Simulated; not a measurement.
# Mo2Al2B2, BLYP: a self-consistent calculation at fixed positions

Program: an electronic-structure code (development build), plane waves with its own PAW datasets. The cell is a slab in vacuum. It was generated, and needn't be a real material.

## Input

Lengths are in Å, energies in eV and positions fractional. Keys for the starting density, mixing and convergence are left out.

```yaml
crystal:
  lattice:
    - [7.370315, 0.0, 0.0]
    - [0.847617, -3.036904, 0.0]
    - [0.0, 0.0, 18.57224406]
  atoms:
    - { symbol: Mo, position: [0.190524, 0.404456, 0.54232779] }
    - { symbol: Mo, position: [0.824371, 0.583754, 0.45767221] }
    - { symbol: Al, position: [0.616979, 0.202057, 0.53780667] }
    - { symbol: Al, position: [0.397268, 0.800819, 0.46043638] }
    - { symbol: B, position: [0.067814, 0.977199, 0.46140498] }
    - { symbol: B, position: [0.948949, 0.02897, 0.53633219] }
kpoints:
  mp_grid: { grid: [3, 6, 1], shift: [0.0, 0.0, 0.0] }
magnetization:
  spin_polarized: false
scf:
  occupations: { method: methfessel_paxton, width: 0.1059 }
  lower_state_search: "off"
hamiltonian:
  pseudopotentials: { kind: paw }
  xc: blyp
efield:
  axis: 3
  dipole_correction: true
basis:
  ecutwfc: 420
```

## Result

- Free energy: -11327.6157 eV per cell, -1887.9359 eV per atom (its zero depends on the PAW datasets)
- Energy extrapolated to zero smearing: -11327.6149 eV per cell
- Valence electrons: 40
- k-points at the start of the run: 10
- Spin: not polarised

Electrons near each atom are the smooth valence density's integral over a sphere (radii in Å: Mo 1.40, Al 1.40, B 1.15). The spheres may overlap, only waves up to 11 Å⁻¹ are summed, and the values aren't ionic charges.

| Atom | Electrons |
|---|---|
| Mo 1 | 12.63 |
| Mo 2 | 12.66 |
| Al 3 | 2.17 |
| Al 4 | 2.16 |
| B 5 | 3.05 |
| B 6 | 3.07 |

Long-wave Fourier components of the smooth valence density, as the integral over the cell of the density times exp(-iG·r), in electrons:

| h k l | d, Å | Re | Im |
|---|---|---|---|
| 0 0 1 | 18.572 | -37.8 | -0.07 |
| 0 0 2 | 9.286 | 31.9 | 0.12 |
| 1 0 0 | 7.099 | 11.6 | -0.58 |
| 1 0 1 | 6.631 | -6.32 | 0.30 |
| 1 0 -1 | 6.631 | -15.8 | 0.78 |
| 0 0 3 | 6.191 | -23.8 | -0.13 |
| 1 0 2 | 5.640 | 0.78 | -0.01 |
| 1 0 -2 | 5.640 | 18.4 | -0.90 |
| 1 0 3 | 4.666 | 4.28 | -0.25 |
| 1 0 -3 | 4.666 | -19.0 | 0.91 |
| 0 0 4 | 4.643 | 15.0 | 0.10 |
| 1 0 4 | 3.886 | -8.27 | 0.46 |
| 1 0 -4 | 3.886 | 17.9 | -0.83 |
| 0 0 5 | 3.714 | -7.07 | -0.06 |

This state isn't known to be the ground state.
